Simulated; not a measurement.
# SiTe2, r2SCAN: a self-consistent calculation at fixed positions

Program: an electronic-structure code (development build), plane waves with its own PAW datasets. The cell is strained, with displaced atoms. It was generated, and needn't be a real material.

## Input

Lengths are in Å, energies in eV and positions fractional. Keys for the starting density, mixing and convergence are left out.

```yaml
crystal:
  lattice:
    - [4.246508, 0.059753, -0.06028]
    - [-2.071507, 3.627256, 0.034863]
    - [-0.094504, 0.008549, 6.830926]
  atoms:
    - { symbol: Si, position: [0.967921, 0.039972, 0.949] }
    - { symbol: Te, position: [0.353617, 0.754395, 0.308055] }
    - { symbol: Te, position: [0.676018, 0.30582, 0.730217] }
kpoints:
  mp_grid: { grid: [5, 5, 3], shift: [0.0, 0.5, 0.5] }
magnetization:
  spin_polarized: false
scf:
  occupations: { method: fermi_dirac }
  lower_state_search: "off"
hamiltonian:
  pseudopotentials: { kind: paw }
  xc: r2scan
basis:
  ecutwfc: 500
```

## Result

- Free energy: -14626.7350 eV per cell, -4875.5783 eV per atom (its zero depends on the PAW datasets)
- Energy extrapolated to zero smearing: -14626.6824 eV per cell
- Valence electrons: 36
- k-points at the start of the run: 38
- Spin: not polarised

Electrons near each atom are the smooth valence density's integral over a sphere (radii in Å: Si 1.40, Te 1.40). The spheres may overlap, only waves up to 11 Å⁻¹ are summed, and the values aren't ionic charges.

| Atom | Electrons |
|---|---|
| Si 1 | 2.81 |
| Te 2 | 13.83 |
| Te 3 | 14.02 |

Long-wave Fourier components of the smooth valence density, as its integral over the cell times exp(-iG·r), in electrons:

| h k l | d, Å | Re | Im |
|---|---|---|---|
| 0 0 1 | 6.829 | -3.93 | 1.70 |
| 1 0 0 | 3.716 | -10.0 | 1.42 |
| 0 1 0 | 3.656 | -1.93 | 0.26 |
| 1 -1 0 | 3.626 | -14.8 | -0.95 |
| 0 0 2 | 3.414 | -16.7 | 5.14 |
| 1 0 -1 | 3.296 | 20.3 | 0.38 |
| 1 -1 -1 | 3.237 | -7.74 | -1.79 |
| 1 0 1 | 3.233 | -12.5 | 3.49 |
| 0 1 1 | 3.227 | 20.0 | -5.93 |
| 0 1 -1 | 3.219 | -17.1 | 0.64 |
| 1 -1 1 | 3.169 | 16.8 | 0.31 |
| 1 0 -2 | 2.544 | 1.54 | -0.14 |
| 1 -1 -2 | 2.518 | 15.0 | 4.98 |
| 0 1 2 | 2.499 | -4.08 | 2.34 |

This state isn't known to be the ground state.
